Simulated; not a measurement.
# Sc4Pd2, r2SCAN: a self-consistent calculation at fixed positions

Program: an electronic-structure code (development build), plane waves with its own PAW datasets. The cell is a known structure type with other elements put in, at an estimated volume. It was generated, and needn't be a real material.

## Input

Lengths are in Å, energies in eV and positions fractional. Keys for the starting density, mixing and convergence are left out.

```yaml
crystal:
  lattice:
    - [0.0, 0.0, 5.272037]
    - [3.284349, -3.284349, 2.636018]
    - [3.284349, 3.284349, -2.636018]
  atoms:
    - { symbol: Sc, position: [0.6588, 0.5, 0.8176] }
    - { symbol: Sc, position: [0.1588, 0.1824, 0.5] }
    - { symbol: Sc, position: [0.3412, 0.5, 0.1824] }
    - { symbol: Sc, position: [0.8412, 0.8176, 0.5] }
    - { symbol: Pd, position: [0.25, 0.0, 0.0] }
    - { symbol: Pd, position: [0.75, 0.0, 0.0] }
kpoints:
  mp_grid: { grid: [5, 4, 4], shift: [0.5, 0.5, 0.5] }
magnetization:
  spin_polarized: false
scf:
  occupations: { method: cold, width: 0.0156 }
  lower_state_search: "off"
hamiltonian:
  pseudopotentials: { kind: paw }
  xc: r2scan
basis:
  ecutwfc: 500
```

## Result

- Free energy: -22536.9665 eV per cell, -3756.1611 eV per atom (its zero depends on the PAW datasets)
- Energy extrapolated to zero smearing: -22536.9661 eV per cell
- Valence electrons: 80
- k-points at the start of the run: 26
- Spin: not polarised

Electrons near each atom are the smooth valence density's integral over a sphere (radii in Å: Sc 1.40, Pd 1.40). The spheres may overlap, only waves up to 11 Å⁻¹ are summed, and the values aren't ionic charges.

| Atom | Electrons |
|---|---|
| Sc 1 | 9.57 |
| Sc 2 | 9.57 |
| Sc 3 | 9.57 |
| Sc 4 | 9.57 |
| Pd 5 | 17.59 |
| Pd 6 | 17.59 |

Long-wave Fourier components of the smooth valence density, as its integral over the cell times exp(-iG·r), in electrons:

| h k l | d, Å | Re | Im |
|---|---|---|---|
| 0 0 1 | 4.645 | 19.8 | 0.00 |
| 0 1 0 | 4.645 | 19.8 | 0.00 |
| 0 1 1 | 3.284 | 13.9 | 0.00 |
| 0 1 -1 | 3.284 | 13.9 | 0.00 |
| 2 1 -1 | 2.636 | 1.53 | 0.00 |
| 1 0 1 | 2.566 | -16.6 | 0.00 |
| 1 0 -2 | 2.566 | 16.6 | 0.00 |
| 1 1 1 | 2.566 | 16.6 | 0.00 |
| 1 1 -2 | 2.566 | -16.6 | 0.00 |
| 1 -1 0 | 2.566 | 16.6 | 0.00 |
| 1 -1 -1 | 2.566 | -16.6 | 0.00 |
| 1 2 0 | 2.566 | -16.6 | 0.00 |
| 1 2 -1 | 2.566 | 16.6 | 0.00 |
| 0 0 2 | 2.322 | 21.3 | 0.00 |

This state isn't known to be the ground state.
